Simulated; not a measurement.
# F6KTl2C, r2SCAN: a self-consistent calculation at fixed positions

Program: an electronic-structure code (development build), plane waves with its own PAW datasets. The cell is a known structure type with other elements put in, then strained and with its atoms displaced. It was generated, and needn't be a real material.

## Input

Lengths are in Å, energies in eV and positions fractional. Keys for the starting density, mixing and convergence are left out.

```yaml
crystal:
  lattice:
    - [0.123218, 4.45923, 4.492247]
    - [4.32873, 0.102712, 4.512752]
    - [4.308624, 4.459628, 0.122819]
  atoms:
    - { symbol: F, position: [0.746449, 0.25027, 0.224364] }
    - { symbol: F, position: [0.21937, 0.766402, 0.241106] }
    - { symbol: F, position: [0.213138, 0.759717, 0.805474] }
    - { symbol: F, position: [0.770614, 0.248132, 0.788144] }
    - { symbol: F, position: [0.237365, 0.250897, 0.770247] }
    - { symbol: F, position: [0.757094, 0.791699, 0.21064] }
    - { symbol: K, position: [0.530487, 0.504377, 0.468209] }
    - { symbol: Tl, position: [0.232654, 0.286115, 0.243593] }
    - { symbol: Tl, position: [0.755725, 0.748107, 0.742455] }
    - { symbol: C, position: [0.023742, 0.021211, 0.962147] }
kpoints:
  mp_grid: { grid: [4, 4, 4], shift: [0.0, 0.0, 0.0] }
magnetization:
  spin_polarized: false
scf:
  occupations: { method: gaussian, width: 0.0907 }
  lower_state_search: "off"
hamiltonian:
  pseudopotentials: { kind: paw }
  xc: r2scan
basis:
  ecutwfc: 500
```

## Result

- Free energy: -29564.2542 eV per cell, -2956.4254 eV per atom (its zero depends on the PAW datasets)
- Energy extrapolated to zero smearing: -29564.2345 eV per cell
- Valence electrons: 81
- k-points at the start of the run: 36
- Spin: not polarised

Electrons near each atom are the smooth valence density's integral over a sphere (radii in Å: F 0.96, K 1.40, Tl 1.40, C 1.06). The spheres may overlap, only waves up to 11 Å⁻¹ are summed, and the values aren't ionic charges.

| Atom | Electrons |
|---|---|
| F 1 | 6.63 |
| F 2 | 6.61 |
| F 3 | 6.61 |
| F 4 | 6.61 |
| F 5 | 6.60 |
| F 6 | 6.63 |
| K 7 | 8.08 |
| Tl 8 | 11.08 |
| Tl 9 | 11.08 |
| C 10 | 2.77 |

Long-wave Fourier components of the smooth valence density, as its integral over the cell times exp(-iG·r), in electrons:

| h k l | d, Å | Re | Im |
|---|---|---|---|
| 1 1 1 | 5.176 | 2.46 | -0.44 |
| 0 1 0 | 5.018 | -3.67 | -0.16 |
| 0 0 1 | 4.988 | 3.44 | -1.27 |
| 1 0 0 | 4.982 | 1.64 | 1.31 |
| 1 1 0 | 4.438 | 3.13 | 1.60 |
| 1 0 1 | 4.406 | 3.69 | 0.90 |
| 0 1 1 | 4.255 | 3.82 | 1.37 |
| 2 1 1 | 3.163 | 11.3 | 1.29 |
| 1 2 1 | 3.123 | 10.2 | -1.75 |
| 1 1 2 | 3.097 | 12.2 | 4.43 |
| 0 1 -1 | 3.092 | 10.4 | -1.74 |
| 1 -1 0 | 3.026 | 9.90 | 0.24 |
| 1 0 -1 | 3.023 | 10.6 | -3.11 |
| 2 2 1 | 2.712 | -1.44 | 0.61 |

This state isn't known to be the ground state.
